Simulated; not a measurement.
# B4Ir4Eu2, PBEsol: a self-consistent calculation at fixed positions

Program: an electronic-structure code (development build), plane waves with its own PAW datasets. The cell is strained, with displaced atoms. It was generated, and needn't be a real material.

## Input

Lengths are in Å, energies in eV and positions fractional. Keys for the starting density, mixing and convergence are left out.

```yaml
crystal:
  lattice:
    - [-0.150214, 4.770667, 3.019108]
    - [0.074213, -4.689834, 2.89353]
    - [5.35057, -0.168592, -3.023751]
  atoms:
    - { symbol: B, position: [0.715144, 0.804727, 0.258508] }
    - { symbol: B, position: [0.047501, 0.439969, 0.26058] }
    - { symbol: B, position: [0.295671, 0.194835, 0.746186] }
    - { symbol: B, position: [0.93492, 0.554432, 0.737526] }
    - { symbol: Ir, position: [0.733338, 0.48772, 0.976672] }
    - { symbol: Ir, position: [0.012701, 0.750488, 0.499228] }
    - { symbol: Ir, position: [0.258543, 0.478878, 0.001832] }
    - { symbol: Ir, position: [0.010482, 0.251822, 0.49838] }
    - { symbol: Eu, position: [0.379014, 0.134784, 0.238328] }
    - { symbol: Eu, position: [0.633653, 0.874985, 0.766424] }
kpoints:
  mp_grid: { grid: [4, 4, 4], shift: [0.5, 0.5, 0.5] }
magnetization:
  spin_polarized: false
scf:
  occupations: { method: cold, width: 0.0464 }
  lower_state_search: "off"
hamiltonian:
  pseudopotentials: { kind: paw }
  xc: pbesol
basis:
  ecutwfc: 420
```

## Result

- Free energy: -65127.9695 eV per cell, -6512.7969 eV per atom (its zero depends on the PAW datasets)
- Energy extrapolated to zero smearing: -65127.9566 eV per cell
- Valence electrons: 114
- k-points at the start of the run: 32
- Spin: not polarised

Electrons near each atom are the smooth valence density's integral over a sphere (radii in Å: B 1.15, Ir 1.40, Eu 1.40). The spheres may overlap, only waves up to 11 Å⁻¹ are summed, and the values aren't ionic charges.

| Atom | Electrons |
|---|---|
| B 1 | 3.19 |
| B 2 | 3.16 |
| B 3 | 3.47 |
| B 4 | 3.03 |
| Ir 5 | 16.41 |
| Ir 6 | 16.55 |
| Ir 7 | 16.35 |
| Ir 8 | 16.57 |
| Eu 9 | 14.78 |
| Eu 10 | 14.78 |

Long-wave Fourier components of the smooth valence density, as its integral over the cell times exp(-iG·r), in electrons:

| h k l | d, Å | Re | Im |
|---|---|---|---|
| 0 0 1 | 5.307 | 1.76 | 1.66 |
| 1 -1 0 | 4.725 | 4.12 | -0.47 |
| 1 0 -1 | 4.660 | -12.8 | 1.89 |
| 0 1 0 | 4.495 | -11.5 | -3.41 |
| 1 0 0 | 4.495 | 9.41 | -1.03 |
| 0 1 -1 | 4.481 | -8.32 | -1.36 |
| 1 -1 -1 | 3.615 | 18.8 | 0.00 |
| 1 -1 1 | 3.449 | -12.6 | 0.47 |
| 1 0 -2 | 2.967 | 34.9 | -2.18 |
| 1 1 -1 | 2.955 | -2.44 | 0.12 |
| 0 1 1 | 2.885 | -29.4 | -2.76 |
| 0 1 -2 | 2.873 | -27.4 | 0.60 |
| 1 0 1 | 2.840 | -34.5 | 1.50 |
| 2 -1 -1 | 2.754 | 1.93 | -1.91 |

This state isn't known to be the ground state.
